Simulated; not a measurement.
# CaO2V, r2SCANh: a self-consistent calculation at fixed positions

Program: an electronic-structure code (development build), plane waves with its own PAW datasets. The cell is a known structure type with other elements put in, at an estimated volume. It was generated, and needn't be a real material.

## Input

Lengths are in Å, energies in eV and positions fractional. Keys for the starting density, mixing and convergence are left out.

```yaml
crystal:
  lattice:
    - [0.0, 2.812178, 0.0]
    - [3.250474, -1.406089, 0.0]
    - [-0.055048, 1.406089, -5.367407]
  atoms:
    - { symbol: Ca, position: [0.5, 0.5, 0.5] }
    - { symbol: O, position: [0.3334, 0.8895, 0.2227] }
    - { symbol: O, position: [0.6666, 0.1105, 0.7773] }
    - { symbol: V, position: [0.0, 0.0, 0.0], spin: 2.0 }
kpoints:
  mp_grid: { grid: [4, 3, 2], shift: [0, 0, 0] }
magnetization:
  spin_polarized: true
scf:
  occupations: { method: fermi_dirac }
hamiltonian:
  pseudopotentials: { kind: paw }
  xc: r2scanh
basis:
  ecutwfc: 500
```

## Result

The hybrid ran on the mesh above. Its free energy and density were then corrected to a 7×6×4 mesh, by adding the change that an r2SCAN run showed between the two meshes.

- Free energy: -5878.6195 eV per cell, -1469.6549 eV per atom (its zero depends on the PAW datasets)
- Valence electrons: 35
- k-points at the start of the run: 14
- Spin: collinear
- Total spin moment of the cell: about 2.6 μB

Electrons near each atom are the smooth valence density's integral over a sphere (radii in Å: Ca 1.40, O 0.95, V 1.40). The spheres may overlap, only waves up to 11 Å⁻¹ are summed, and the values aren't ionic charges. The spin moments are the program's own, from other spheres that don't overlap.

| Atom | Electrons | Spin moment, μB |
|---|---|---|
| Ca 1 | 8.65 | 0.02 |
| O 2 | 5.85 | 0.04 |
| O 3 | 5.85 | 0.04 |
| V 4 | 13.33 | 1.67 |

Long-wave Fourier components of the smooth valence density, as its integral over the cell times exp(-iG·r), in electrons:

| h k l | d, Å | Re | Im |
|---|---|---|---|
| 0 0 1 | 5.367 | 5.01 | 0.00 |
| 0 1 0 | 3.250 | 10.1 | 0.00 |
| 0 1 -1 | 2.793 | 8.77 | 0.00 |
| 0 1 1 | 2.768 | 19.7 | 0.00 |
| 0 0 2 | 2.684 | 4.87 | 0.00 |
| 1 0 0 | 2.512 | -1.51 | 0.00 |
| 1 -1 1 | 2.512 | -1.51 | 0.00 |
| 1 0 1 | 2.507 | 4.59 | 0.00 |
| 1 -1 0 | 2.507 | 4.59 | 0.00 |
| 1 0 -1 | 2.097 | 15.0 | 0.00 |
| 1 -1 2 | 2.097 | 15.1 | 0.00 |
| 1 0 2 | 2.089 | 3.51 | 0.00 |
| 1 -1 -1 | 2.089 | 3.51 | 0.00 |
| 0 1 -2 | 2.080 | -3.70 | 0.00 |

This state isn't known to be the ground state. A hybrid can settle in a wrong state on a partly filled d or f shell, so these values are doubtful.
